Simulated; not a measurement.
# YTaBa2O6, r2SCAN: a self-consistent calculation at fixed positions

Program: an electronic-structure code (development build), plane waves with its own PAW datasets. The cell matches entry 7117503 of the Crystallography Open Database, at 0.984 times its volume per atom.

## Input

Lengths are in Å, energies in eV and positions fractional. Keys for the starting density, mixing and convergence are left out.

```yaml
crystal:
  lattice:
    - [0.0, 4.1919, 4.1919]
    - [4.1919, 0.0, 4.1919]
    - [4.1919, 4.1919, 0.0]
  atoms:
    - { symbol: "Y", position: [0.0, 0.0, 0.0] }
    - { symbol: Ta, position: [0.5, 0.5, 0.5] }
    - { symbol: Ba, position: [0.25, 0.25, 0.25] }
    - { symbol: Ba, position: [0.75, 0.75, 0.75] }
    - { symbol: O, position: [0.74, 0.26, 0.26] }
    - { symbol: O, position: [0.26, 0.74, 0.26] }
    - { symbol: O, position: [0.26, 0.74, 0.74] }
    - { symbol: O, position: [0.74, 0.26, 0.74] }
    - { symbol: O, position: [0.26, 0.26, 0.74] }
    - { symbol: O, position: [0.74, 0.74, 0.26] }
kpoints:
  mp_grid: { grid: [4, 4, 4], shift: [0.0, 0.0, 0.0] }
magnetization:
  spin_polarized: false
scf:
  occupations: { method: fermi_dirac, width: 0.017 }
  lower_state_search: "off"
hamiltonian:
  pseudopotentials: { kind: paw }
  xc: r2scan
basis:
  ecutwfc: 500
```

## Result

- Free energy: -29163.4705 eV per cell, -2916.3470 eV per atom (its zero depends on the PAW datasets)
- Energy extrapolated to zero smearing: -29163.4705 eV per cell
- Valence electrons: 80
- k-points at the start of the run: 8
- Spin: not polarised

Electrons near each atom are the smooth valence density's integral over a sphere (radii in Å: Y 1.40, Ta 1.40, Ba 1.40, O 0.95). The spheres may overlap, only waves up to 11 Å⁻¹ are summed, and the values aren't ionic charges.

| Atom | Electrons |
|---|---|
| Y 1 | 9.32 |
| Ta 2 | 11.73 |
| Ba 3 | 7.36 |
| Ba 4 | 7.36 |
| O 5 | 5.77 |
| O 6 | 5.77 |
| O 7 | 5.77 |
| O 8 | 5.77 |
| O 9 | 5.77 |
| O 10 | 5.77 |

Long-wave Fourier components of the smooth valence density, as its integral over the cell times exp(-iG·r), in electrons:

| h k l | d, Å | Re | Im |
|---|---|---|---|
| 0 0 1 | 4.840 | -3.65 | 0.00 |
| 0 1 0 | 4.840 | -3.65 | 0.00 |
| 1 0 0 | 4.840 | -3.65 | 0.00 |
| 1 1 1 | 4.840 | -3.65 | 0.00 |
| 0 1 1 | 4.192 | 15.6 | 0.00 |
| 1 0 1 | 4.192 | 15.6 | 0.00 |
| 1 1 0 | 4.192 | 15.6 | 0.00 |
| 0 1 -1 | 2.964 | 9.27 | 0.00 |
| 1 0 -1 | 2.964 | 9.27 | 0.00 |
| 1 1 2 | 2.964 | 9.27 | 0.00 |
| 1 -1 0 | 2.964 | 9.27 | 0.00 |
| 1 2 1 | 2.964 | 9.27 | 0.00 |
| 2 1 1 | 2.964 | 9.27 | 0.00 |
| 0 1 2 | 2.528 | -0.37 | 0.00 |

This state isn't known to be the ground state.
